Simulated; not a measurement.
# GeBaAg2S4, PBE with spin-orbit coupling: a self-consistent calculation at fixed positions

Program: an electronic-structure code (development build), plane waves with its own PAW datasets. The cell is a known structure type with other elements put in, then strained and with its atoms displaced. It was generated, and needn't be a real material.

## Input

Lengths are in Å, energies in eV and positions fractional. Keys for the starting density, mixing and convergence are left out.

```yaml
crystal:
  lattice:
    - [-3.553686, 3.410993, 4.083248]
    - [3.469484, -3.557292, 4.139987]
    - [3.621721, 3.623406, -4.211997]
  atoms:
    - { symbol: Ge, position: [0.501595, 0.49835, 0.0009] }
    - { symbol: Ba, position: [0.001033, 0.008825, 0.998158] }
    - { symbol: Ag, position: [0.712798, 0.216797, 0.507587] }
    - { symbol: Ag, position: [0.27723, 0.792646, 0.490166] }
    - { symbol: S, position: [0.845837, 0.854884, 0.379492] }
    - { symbol: S, position: [0.471567, 0.475361, 0.625086] }
    - { symbol: S, position: [0.154355, 0.545231, 0.006059] }
    - { symbol: S, position: [0.530188, 0.148792, 0.998538] }
kpoints:
  mp_grid: { grid: [4, 4, 4], shift: [0.0, 0.0, 0.0] }
magnetization:
  noncollinear: true
  spin_orbit: true
scf:
  occupations: { method: fermi_dirac }
hamiltonian:
  pseudopotentials: { kind: paw_fr }
  xc: pbe
basis:
  ecutwfc: 420
```

## Result

- Free energy: -29049.5393 eV per cell, -3631.1924 eV per atom (its zero depends on the PAW datasets)
- Energy extrapolated to zero smearing: -29049.5374 eV per cell
- Valence electrons: 86
- k-points at the start of the run: 36
- Spin: spinor wavefunctions, with every site's spin moment under 0.01 μB

Electrons near each atom are the smooth valence density's integral over a sphere (radii in Å: Ge 1.40, Ba 1.40, Ag 1.40, S 1.32). The spheres may overlap, only waves up to 11 Å⁻¹ are summed, and the values aren't ionic charges.

| Atom | Electrons |
|---|---|
| Ge 1 | 13.07 |
| Ba 2 | 7.31 |
| Ag 3 | 17.93 |
| Ag 4 | 17.92 |
| S 5 | 5.31 |
| S 6 | 5.27 |
| S 7 | 5.29 |
| S 8 | 5.29 |

Long-wave Fourier components of the smooth valence density, as the integral over the cell of the density times exp(-iG·r), in electrons:

| h k l | d, Å | Re | Im |
|---|---|---|---|
| 0 1 -1 | 5.439 | -18.6 | 0.12 |
| 1 0 -1 | 5.421 | -0.63 | 0.17 |
| 0 1 0 | 5.316 | -1.05 | -0.20 |
| 1 0 0 | 5.250 | -15.9 | -0.09 |
| 0 0 1 | 5.038 | -11.6 | -0.26 |
| 1 -1 0 | 4.946 | -11.9 | -1.73 |
| 1 1 -1 | 4.109 | -16.5 | -0.02 |
| 1 -1 -1 | 3.545 | 32.8 | 1.04 |
| 1 -1 1 | 3.515 | 32.9 | 1.69 |
| 1 1 -2 | 3.248 | 35.9 | 8.90 |
| 0 2 -1 | 3.178 | 35.0 | -11.0 |
| 2 0 -1 | 3.143 | 36.2 | -7.91 |
| 1 1 0 | 3.124 | 36.6 | 8.63 |
| 1 0 -2 | 3.008 | -12.1 | -5.88 |

This state isn't known to be the ground state.
